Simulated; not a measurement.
# H4PtNa2CdCl2, a composed functional: a self-consistent calculation at fixed positions

Program: an electronic-structure code (development build), plane waves with its own PAW datasets. The cell is a stack of two films. It was generated, and needn't be a real material.

## Input

Lengths are in Å, energies in eV and positions fractional. Keys for the starting density, mixing and convergence are left out.

```yaml
crystal:
  lattice:
    - [4.196846, 0.007899, 0.0115]
    - [-1.996567, -3.798064, -0.090387]
    - [0.025855, 0.216964, 10.099914]
  atoms:
    - { symbol: H, position: [0.677969, 0.328353, 0.389313] }
    - { symbol: H, position: [0.806646, 0.066799, 0.15406] }
    - { symbol: H, position: [0.384856, 0.739891, 0.144162] }
    - { symbol: H, position: [0.23064, 0.886998, 0.39405] }
    - { symbol: Pt, position: [0.518462, 0.017555, 0.248273] }
    - { symbol: Na, position: [0.213273, 0.323186, 0.415635] }
    - { symbol: Na, position: [0.865411, 0.655727, 0.144884] }
    - { symbol: Cd, position: [0.198674, 0.25504, 0.629381] }
    - { symbol: Cl, position: [0.187469, 0.224381, 0.950597] }
    - { symbol: Cl, position: [0.582362, 0.919464, 0.730934] }
kpoints:
  mp_grid: { grid: [5, 5, 2], shift: [0.0, 0.0, 0.0] }
magnetization:
  spin_polarized: false
scf:
  occupations: { method: fermi_dirac }
  lower_state_search: "off"
hamiltonian:
  pseudopotentials: { kind: paw }
  xc: { exchange: pbe, correlation: vwn5 }
basis:
  ecutwfc: 420
```

## Result

- Free energy: -26182.9479 eV per cell, -2618.2948 eV per atom (its zero depends on the PAW datasets)
- Energy extrapolated to zero smearing: -26182.9018 eV per cell
- Valence electrons: 74
- k-points at the start of the run: 26
- Spin: not polarised

Electrons near each atom are the smooth valence density's integral over a sphere (radii in Å: H 0.66, Pt 1.40, Na 1.40, Cd 1.40, Cl 1.28). The spheres may overlap, only waves up to 11 Å⁻¹ are summed, and the values aren't ionic charges.

| Atom | Electrons |
|---|---|
| H 1 | 0.70 |
| H 2 | 0.84 |
| H 3 | 0.87 |
| H 4 | 0.67 |
| Pt 5 | 17.58 |
| Na 6 | 8.76 |
| Na 7 | 8.52 |
| Cd 8 | 18.62 |
| Cl 9 | 6.15 |
| Cl 10 | 6.16 |

Long-wave Fourier components of the smooth valence density, as its integral over the cell times exp(-iG·r), in electrons:

| h k l | d, Å | Re | Im |
|---|---|---|---|
| 0 0 1 | 10.092 | -9.80 | -8.72 |
| 0 0 2 | 5.046 | -14.8 | -15.8 |
| 0 1 0 | 3.792 | 10.9 | -19.2 |
| 1 0 0 | 3.711 | -4.28 | -16.3 |
| 1 -1 0 | 3.633 | 9.21 | 7.72 |
| 0 1 -1 | 3.602 | -9.24 | 20.1 |
| 1 0 -1 | 3.501 | -11.5 | 6.49 |
| 0 1 1 | 3.499 | 11.3 | 10.6 |
| 1 0 1 | 3.465 | 11.6 | 23.1 |
| 1 -1 1 | 3.447 | -18.8 | 8.92 |
| 1 -1 -1 | 3.389 | 1.57 | -27.1 |
| 0 0 3 | 3.364 | 7.56 | 9.39 |
| 0 1 -2 | 3.097 | -14.5 | -7.59 |
| 1 0 -2 | 3.012 | 14.1 | -4.33 |

This state isn't known to be the ground state.
